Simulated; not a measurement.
# Zn2Tb2, PBE: a self-consistent calculation at fixed positions

Program: an electronic-structure code (development build), plane waves with its own PAW datasets. The cell is strained, with displaced atoms. It was generated, and needn't be a real material.

## Input

Lengths are in Å, energies in eV and positions fractional. Keys for the starting density, mixing and convergence are left out.

```yaml
crystal:
  lattice:
    - [3.594002, 0.026538, -3.596188]
    - [0.005196, 3.591301, -0.021342]
    - [3.62581, -0.016146, 3.627996]
  atoms:
    - { symbol: Zn, position: [0.0043, 0.396057, 0.531862] }
    - { symbol: Zn, position: [0.506369, 0.633376, 0.951419] }
    - { symbol: Tb, position: [0.043085, 0.899881, 0.99993] }
    - { symbol: Tb, position: [0.412507, 0.940386, 0.496228] }
kpoints:
  mp_grid: { grid: [4, 5, 4], shift: [0.0, 0.0, 0.5] }
magnetization:
  spin_polarized: false
scf:
  occupations: { method: fermi_dirac }
  lower_state_search: "off"
hamiltonian:
  pseudopotentials: { kind: paw }
  xc: pbe
basis:
  ecutwfc: 420
```

## Result

- Free energy: -26515.3978 eV per cell, -6628.8495 eV per atom (its zero depends on the PAW datasets)
- Energy extrapolated to zero smearing: -26514.6195 eV per cell
- Valence electrons: 62
- k-points at the start of the run: 40
- Spin: not polarised

Electrons near each atom are the smooth valence density's integral over a sphere (radii in Å: Zn 1.40, Tb 1.40). The spheres may overlap, only waves up to 11 Å⁻¹ are summed, and the values aren't ionic charges.

| Atom | Electrons |
|---|---|
| Zn 1 | 11.28 |
| Zn 2 | 11.34 |
| Tb 3 | 16.99 |
| Tb 4 | 17.01 |

Long-wave Fourier components of the smooth valence density, as its integral over the cell times exp(-iG·r), in electrons:

| h k l | d, Å | Re | Im |
|---|---|---|---|
| 0 0 1 | 5.129 | -0.28 | 4.90 |
| 1 0 0 | 5.084 | 1.73 | -12.2 |
| 1 0 -1 | 3.612 | 6.19 | 4.65 |
| 1 0 1 | 3.610 | 5.74 | 3.29 |
| 0 1 0 | 3.591 | 9.35 | 13.9 |
| 0 1 -1 | 2.950 | 0.58 | 16.7 |
| 1 1 0 | 2.948 | 2.39 | -16.4 |
| 0 1 1 | 2.933 | -0.99 | 10.2 |
| 1 -1 0 | 2.919 | -4.81 | 0.33 |
| 0 0 2 | 2.565 | 33.6 | 1.89 |
| 1 1 -1 | 2.562 | 24.0 | 10.1 |
| 1 1 1 | 2.550 | 28.8 | 10.8 |
| 1 -1 1 | 2.542 | 24.3 | -5.02 |
| 2 0 0 | 2.542 | 28.3 | 2.78 |

This state isn't known to be the ground state.
